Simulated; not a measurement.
# W, r2SCAN: a self-consistent calculation at fixed positions

Program: an electronic-structure code (development build), plane waves with its own PAW datasets. The cell matches entry 9006487 of the Crystallography Open Database, at 1.002 times its volume per atom.

## Input

Lengths are in Å, energies in eV and positions fractional. Keys for the starting density, mixing and convergence are left out.

```yaml
crystal:
  lattice:
    - [-1.58444027, 1.58444027, 1.58444027]
    - [1.58444027, -1.58444027, 1.58444027]
    - [1.58444027, 1.58444027, -1.58444027]
  atoms:
    - { symbol: W, position: [0.0, 0.0, 0.0] }
kpoints:
  mp_grid: { grid: [8, 8, 8], shift: [0.5, 0.5, 0.5] }
magnetization:
  spin_polarized: false
scf:
  occupations: { method: fermi_dirac, width: 0.0978 }
  lower_state_search: "off"
hamiltonian:
  pseudopotentials: { kind: paw }
  xc: r2scan
basis:
  ecutwfc: 500
```

## Result

- Free energy: -10397.3019 eV per cell, -10397.3019 eV per atom (its zero depends on the PAW datasets)
- Energy extrapolated to zero smearing: -10397.2924 eV per cell
- Valence electrons: 14
- k-points at the start of the run: 26
- Spin: not polarised

Electrons near each atom are the smooth valence density's integral over a sphere (radii in Å: W 1.40). The spheres may overlap, only waves up to 11 Å⁻¹ are summed, and the values aren't ionic charges.

| Atom | Electrons |
|---|---|
| W 1 | 12.66 |

Long-wave Fourier components of the smooth valence density, as its integral over the cell times exp(-iG·r), in electrons:

| h k l | d, Å | Re | Im |
|---|---|---|---|
| 0 0 1 | 2.241 | 4.79 | 0.00 |
| 0 1 0 | 2.241 | 4.79 | 0.00 |
| 0 1 -1 | 2.241 | 4.79 | 0.00 |
| 1 0 0 | 2.241 | 4.79 | 0.00 |
| 1 0 -1 | 2.241 | 4.79 | 0.00 |
| 1 -1 0 | 2.241 | 4.79 | 0.00 |
| 1 1 -1 | 1.584 | 2.15 | 0.00 |
| 1 -1 1 | 1.584 | 2.15 | 0.00 |
| 1 -1 -1 | 1.584 | 2.15 | 0.00 |
| 0 1 1 | 1.294 | 1.02 | 0.00 |
| 0 1 -2 | 1.294 | 1.02 | 0.00 |
| 0 2 -1 | 1.294 | 1.02 | 0.00 |
| 1 0 1 | 1.294 | 1.02 | 0.00 |
| 1 0 -2 | 1.294 | 1.02 | 0.00 |

This state isn't known to be the ground state.
